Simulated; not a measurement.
# Os2Ga4, PBE: a self-consistent calculation at fixed positions

Program: an electronic-structure code (development build), plane waves with its own PAW datasets. The cell is a slab in vacuum. It was generated, and needn't be a real material.

## Input

Lengths are in Å, energies in eV and positions fractional. Keys for the starting density, mixing and convergence are left out.

```yaml
crystal:
  lattice:
    - [4.909504, 0.0, 0.0]
    - [-2.215939, -4.506483, 0.0]
    - [0.0, 0.0, 19.96289439]
  atoms:
    - { symbol: Os, position: [0.98309, 0.460655, 0.57421004] }
    - { symbol: Os, position: [0.52737, 0.531958, 0.48572371] }
    - { symbol: Ga, position: [0.060784, 0.023599, 0.5062766] }
    - { symbol: Ga, position: [0.007196, 0.441711, 0.44386061] }
    - { symbol: Ga, position: [0.520186, 0.008998, 0.5403875] }
    - { symbol: Ga, position: [0.469275, 0.932287, 0.42578996] }
kpoints:
  mp_grid: { grid: [4, 4, 1], shift: [0.0, 0.0, 0.0] }
magnetization:
  spin_polarized: false
scf:
  occupations: { method: fermi_dirac }
  lower_state_search: "off"
hamiltonian:
  pseudopotentials: { kind: paw }
  xc: pbe
efield:
  axis: 3
  dipole_correction: true
basis:
  ecutwfc: 420
```

## Result

- Free energy: -37894.8727 eV per cell, -6315.8121 eV per atom (its zero depends on the PAW datasets)
- Energy extrapolated to zero smearing: -37894.7764 eV per cell
- Valence electrons: 84
- k-points at the start of the run: 10
- Spin: not polarised

Electrons near each atom are the smooth valence density's integral over a sphere (radii in Å: Os 1.40, Ga 1.40). The spheres may overlap, only waves up to 11 Å⁻¹ are summed, and the values aren't ionic charges.

| Atom | Electrons |
|---|---|
| Os 1 | 14.56 |
| Os 2 | 14.78 |
| Ga 3 | 12.25 |
| Ga 4 | 12.22 |
| Ga 5 | 12.37 |
| Ga 6 | 12.16 |

Long-wave Fourier components of the smooth valence density, as its integral over the cell times exp(-iG·r), in electrons:

| h k l | d, Å | Re | Im |
|---|---|---|---|
| 0 0 1 | 19.963 | -78.7 | -0.80 |
| 0 0 2 | 9.981 | 64.1 | 1.59 |
| 0 0 3 | 6.654 | -44.3 | -2.26 |
| 0 0 4 | 4.991 | 23.9 | 2.57 |
| 0 1 0 | 4.506 | -2.73 | -2.18 |
| 1 0 0 | 4.406 | -0.48 | -1.73 |
| 0 1 1 | 4.396 | 4.54 | 0.15 |
| 0 1 -1 | 4.396 | -0.35 | 3.97 |
| 1 0 1 | 4.302 | -0.79 | 6.79 |
| 1 0 -1 | 4.302 | 2.55 | -3.42 |
| 1 -1 0 | 4.214 | -19.9 | 6.97 |
| 1 -1 1 | 4.123 | 18.3 | -6.81 |
| 1 -1 -1 | 4.123 | 14.9 | -5.60 |
| 0 1 2 | 4.107 | -4.58 | 0.57 |

This state isn't known to be the ground state.
